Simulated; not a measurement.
# U2P2, r2SCAN: a self-consistent calculation at fixed positions

Program: an electronic-structure code (development build), plane waves with its own PAW datasets. The cell is a known structure type with other elements put in, at an estimated volume. It was generated, and needn't be a real material.

## Input

Lengths are in Å, energies in eV and positions fractional. Keys for the starting density, mixing and convergence are left out.

```yaml
crystal:
  lattice:
    - [5.94467362, 2.97233681, 2.97233681]
    - [2.97233681, 5.94467362, 2.97233681]
    - [2.97233681, 2.97233681, 5.94467362]
  atoms:
    - { symbol: U, position: [0.0, 0.0, 0.0], spin: 3.0 }
    - { symbol: U, position: [0.5, 0.5, 0.5], spin: 3.0 }
    - { symbol: P, position: [0.25, 0.25, 0.25] }
    - { symbol: P, position: [0.75, 0.75, 0.75] }
kpoints:
  mp_grid: { grid: [5, 5, 5], shift: [0.5, 0.5, 0.5] }
magnetization:
  spin_polarized: true
scf:
  occupations: { method: fermi_dirac }
hamiltonian:
  pseudopotentials: { kind: paw }
  xc: r2scan
basis:
  ecutwfc: 500
```

## Result

- Free energy: -29721.5507 eV per cell, -7430.3877 eV per atom (its zero depends on the PAW datasets)
- Energy extrapolated to zero smearing: -29721.5104 eV per cell
- Valence electrons: 38
- k-points at the start of the run: 63 (the crystal's symmetry wasn't imposed)
- Spin: collinear
- Total spin moment of the cell: about 5.6 μB

Electrons near each atom are the smooth valence density's integral over a sphere (radii in Å: U 1.40, P 1.39). The spheres may overlap, only waves up to 11 Å⁻¹ are summed, and the values aren't ionic charges. The spin moments are the program's own, from other spheres that don't overlap.

| Atom | Electrons | Spin moment, μB |
|---|---|---|
| U 1 | 10.80 | 2.48 |
| U 2 | 10.80 | 2.48 |
| P 3 | 4.62 | -0.10 |
| P 4 | 4.62 | -0.10 |

Long-wave Fourier components of the smooth valence density, as the integral over the cell of the density times exp(-iG·r), in electrons:

| h k l | d, Å | Re | Im |
|---|---|---|---|
| 0 1 1 | 3.432 | 8.58 | 0.00 |
| 1 1 0 | 3.432 | 8.58 | 0.00 |
| 2 2 2 | 3.432 | 8.60 | 0.00 |
| 1 0 1 | 3.432 | 8.58 | 0.00 |
| 1 1 2 | 2.972 | 14.4 | 0.00 |
| 1 2 1 | 2.972 | 14.4 | 0.00 |
| 2 1 1 | 2.972 | 14.4 | 0.00 |
| 1 0 -1 | 2.102 | 5.86 | 0.00 |
| 1 -1 0 | 2.102 | 5.86 | 0.00 |
| 2 3 3 | 2.102 | 5.87 | 0.00 |
| 0 1 -1 | 2.102 | 5.86 | 0.00 |
| 3 2 3 | 2.102 | 5.87 | 0.00 |
| 3 3 2 | 2.102 | 5.87 | 0.00 |
| 3 4 3 | 1.792 | 2.83 | 0.00 |

This state isn't known to be the ground state. An open f shell has many self-consistent states, and a run often ends in a higher one.
